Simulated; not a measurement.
# Pd3Tl3Y3, a composed functional: a self-consistent calculation at fixed positions

Program: an electronic-structure code (development build), plane waves with its own PAW datasets. The cell is a slab in vacuum. It was generated, and needn't be a real material.

## Input

Lengths are in Å, energies in eV and positions fractional. Keys for the starting density, mixing and convergence are left out.

```yaml
crystal:
  lattice:
    - [7.740532, 0.0, 0.0]
    - [0.018842, 3.764293, 0.0]
    - [0.0, 0.0, 23.29094863]
  atoms:
    - { symbol: Pd, position: [0.152776, 0.455489, 0.4459267] }
    - { symbol: Tl, position: [0.991217, 0.037952, 0.505248] }
    - { symbol: Tl, position: [0.036261, 0.047621, 0.36494864] }
    - { symbol: Tl, position: [0.394335, 0.987491, 0.439793] }
    - { symbol: Pd, position: [0.644189, 0.022227, 0.52773851] }
    - { symbol: Pd, position: [0.106151, 0.055529, 0.63505136] }
    - { symbol: "Y", position: [0.856461, 0.525865, 0.61938075] }
    - { symbol: "Y", position: [0.353672, 0.507661, 0.54774921] }
    - { symbol: "Y", position: [0.686334, 0.563679, 0.44002781] }
kpoints:
  mp_grid: { grid: [3, 5, 1], shift: [0.0, 0.0, 0.0] }
magnetization:
  spin_polarized: false
scf:
  occupations: { method: fermi_dirac }
  lower_state_search: "off"
hamiltonian:
  pseudopotentials: { kind: paw }
  xc: { exchange: r2scan, correlation: pbesol }
efield:
  axis: 3
  dipole_correction: true
basis:
  ecutwfc: 500
```

## Result

- Free energy: -67000.2766 eV per cell, -7444.4752 eV per atom (its zero depends on the PAW datasets)
- Energy extrapolated to zero smearing: -67000.1560 eV per cell
- Valence electrons: 126
- k-points at the start of the run: 8
- Spin: not polarised

Electrons near each atom are the smooth valence density's integral over a sphere (radii in Å: Pd 1.40, Tl 1.40, Y 1.40). The spheres may overlap, only waves up to 11 Å⁻¹ are summed, and the values aren't ionic charges.

| Atom | Electrons |
|---|---|
| Pd 1 | 17.65 |
| Tl 2 | 11.53 |
| Tl 3 | 11.28 |
| Tl 4 | 11.61 |
| Pd 5 | 17.44 |
| Pd 6 | 17.25 |
| Y 7 | 8.77 |
| Y 8 | 8.79 |
| Y 9 | 8.92 |

Long-wave Fourier components of the smooth valence density, as the integral over the cell of the density times exp(-iG·r), in electrons:

| h k l | d, Å | Re | Im |
|---|---|---|---|
| 0 0 1 | 23.291 | -108 | 3.17 |
| 0 0 2 | 11.646 | 64.4 | -1.37 |
| 0 0 3 | 7.764 | -20.5 | -6.16 |
| 1 0 0 | 7.740 | 22.7 | -11.6 |
| 1 0 1 | 7.345 | -16.6 | 12.1 |
| 1 0 -1 | 7.345 | -10.2 | 4.32 |
| 1 0 2 | 6.446 | 0.21 | -4.68 |
| 1 0 -2 | 6.446 | -14.5 | 4.05 |
| 0 0 4 | 5.823 | -3.66 | 15.2 |
| 1 0 3 | 5.481 | 11.2 | -6.73 |
| 1 0 -3 | 5.481 | 35.3 | -7.38 |
| 0 0 5 | 4.658 | 4.97 | -19.6 |
| 1 0 4 | 4.653 | -7.51 | 16.6 |
| 1 0 -4 | 4.653 | -38.9 | 3.63 |

This state isn't known to be the ground state.
